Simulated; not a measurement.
# Hg2Yb2, PBE +U: a self-consistent calculation at fixed positions

Program: an electronic-structure code (development build), plane waves with its own PAW datasets. The cell matches entry 1537666 of the Crystallography Open Database, at 1.014 times its volume per atom.

## Input

Lengths are in Å, energies in eV and positions fractional. Keys for the starting density, mixing and convergence are left out.

```yaml
crystal:
  lattice:
    - [3.75239358, 0.0, 0.0]
    - [0.0, 7.50478716, 0.0]
    - [0.0, 0.0, 3.75239358]
  atoms:
    - { symbol: Hg, position: [0.0, 0.0, 0.0] }
    - { symbol: Hg, position: [0.0, 0.5, 0.0] }
    - { symbol: Yb, position: [0.5, 0.25, 0.5] }
    - { symbol: Yb, position: [0.5, 0.75, 0.5] }
kpoints:
  mp_grid: { grid: [5, 3, 5], shift: [0.5, 0.5, 0.5] }
magnetization:
  spin_polarized: true
scf:
  occupations: { method: fermi_dirac, width: 0.0789 }
hamiltonian:
  pseudopotentials: { kind: paw }
  xc: pbe
  hubbard: { projectors: atomic, sites: [{ species: Yb, l: f, u_eff: 4.44 }] }
basis:
  ecutwfc: 420
```

## Result

- Free energy: -55218.5729 eV per cell, -13804.6432 eV per atom (its zero depends on the PAW datasets)
- Energy extrapolated to zero smearing: -55218.5516 eV per cell
- Valence electrons: 88
- k-points at the start of the run: 38 (the crystal's symmetry wasn't imposed)
- Spin: collinear, with every site's spin moment under 0.01 μB

Electrons near each atom are the smooth valence density's integral over a sphere (radii in Å: Hg 1.40, Yb 1.40). The spheres may overlap, only waves up to 11 Å⁻¹ are summed, and the values aren't ionic charges.

| Atom | Electrons |
|---|---|
| Hg 1 | 18.64 |
| Hg 2 | 18.64 |
| Yb 3 | 22.08 |
| Yb 4 | 22.08 |

Long-wave Fourier components of the smooth valence density, as its integral over the cell times exp(-iG·r), in electrons:

| h k l | d, Å | Re | Im |
|---|---|---|---|
| 0 0 1 | 3.752 | -7.62 | 0.00 |
| 0 2 0 | 3.752 | -7.64 | 0.00 |
| 1 0 0 | 3.752 | -7.62 | 0.00 |
| 0 2 1 | 2.653 | 52.8 | 0.00 |
| 0 2 -1 | 2.653 | 52.8 | 0.00 |
| 1 0 1 | 2.653 | 52.8 | 0.00 |
| 1 0 -1 | 2.653 | 52.8 | 0.00 |
| 1 2 0 | 2.653 | 52.8 | 0.00 |
| 1 -2 0 | 2.653 | 52.8 | 0.00 |
| 1 2 1 | 2.166 | -8.76 | 0.00 |
| 1 2 -1 | 2.166 | -8.76 | 0.00 |
| 1 -2 1 | 2.166 | -8.76 | 0.00 |
| 1 -2 -1 | 2.166 | -8.76 | 0.00 |
| 0 0 2 | 1.876 | 36.2 | 0.00 |

This state isn't known to be the ground state.
